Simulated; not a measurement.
# CaNiC2F6, a composed functional +U: a self-consistent calculation at fixed positions

Program: an electronic-structure code (development build), plane waves with its own PAW datasets. The cell is a known structure type with other elements put in, at an estimated volume. It was generated, and needn't be a real material.

## Input

Lengths are in Å, energies in eV and positions fractional. Keys for the starting density, mixing and convergence are left out.

```yaml
crystal:
  lattice:
    - [2.48351616, 4.30157473, 0.0]
    - [-2.48351616, 4.30157473, 0.0]
    - [0.0, -2.86771349, 5.47979278]
  atoms:
    - { symbol: Ca, position: [0.5, 0.5, 0.5] }
    - { symbol: Ni, position: [0.0, 0.0, 0.0] }
    - { symbol: C, position: [0.26, 0.26, 0.78] }
    - { symbol: C, position: [0.74, 0.74, 0.22] }
    - { symbol: F, position: [0.51, 0.01, 0.78] }
    - { symbol: F, position: [0.26, 0.51, 0.78] }
    - { symbol: F, position: [0.01, 0.26, 0.78] }
    - { symbol: F, position: [0.49, 0.99, 0.22] }
    - { symbol: F, position: [0.74, 0.49, 0.22] }
    - { symbol: F, position: [0.99, 0.74, 0.22] }
kpoints:
  mp_grid: { grid: [4, 4, 4], shift: [0.0, 0.0, 0.0] }
magnetization:
  spin_polarized: false
scf:
  occupations: { method: tetrahedron }
  lower_state_search: "off"
hamiltonian:
  pseudopotentials: { kind: paw }
  xc: { exchange: r2scan, correlation: pbesol }
  hubbard: { projectors: atomic, sites: [{ species: Ni, l: d, u_eff: 3.34 }] }
basis:
  ecutwfc: 500
```

## Result

- Free energy: -13026.3386 eV per cell, -1302.6339 eV per atom (its zero depends on the PAW datasets)
- Valence electrons: 78
- k-points at the start of the run: 14
- Spin: not polarised

Electrons near each atom are the smooth valence density's integral over a sphere (radii in Å: Ca 1.40, Ni 1.38, C 1.06, F 0.96). The spheres may overlap, only waves up to 11 Å⁻¹ are summed, and the values aren't ionic charges.

| Atom | Electrons |
|---|---|
| Ca 1 | 8.40 |
| Ni 2 | 17.47 |
| C 3 | 6.92 |
| C 4 | 6.92 |
| F 5 | 7.05 |
| F 6 | 7.05 |
| F 7 | 7.05 |
| F 8 | 7.05 |
| F 9 | 7.05 |
| F 10 | 7.05 |

Eigenvalues of the Hubbard occupation matrices (for one spin):

- Ni 2 3d: 0.94 0.95 0.95 0.97 0.97

Long-wave Fourier components of the smooth valence density, as its integral over the cell times exp(-iG·r), in electrons:

| h k l | d, Å | Re | Im |
|---|---|---|---|
| 0 0 1 | 5.480 | 17.0 | 0.00 |
| 0 1 0 | 4.162 | 7.63 | 0.00 |
| 1 0 0 | 4.162 | 7.63 | 0.00 |
| 1 1 -1 | 4.162 | 7.63 | 0.00 |
| 0 1 -1 | 3.811 | 4.77 | 0.00 |
| 1 0 -1 | 3.811 | 4.77 | 0.00 |
| 1 1 0 | 3.811 | 4.77 | 0.00 |
| 0 1 1 | 2.972 | 33.6 | 0.00 |
| 1 0 1 | 2.972 | 33.6 | 0.00 |
| 1 1 -2 | 2.972 | 33.6 | 0.00 |
| 0 0 2 | 2.740 | -13.2 | 0.00 |
| 0 1 -2 | 2.612 | 3.90 | 0.00 |
| 1 0 -2 | 2.612 | 3.90 | 0.00 |
| 1 1 1 | 2.612 | 3.90 | 0.00 |

This state isn't known to be the ground state.
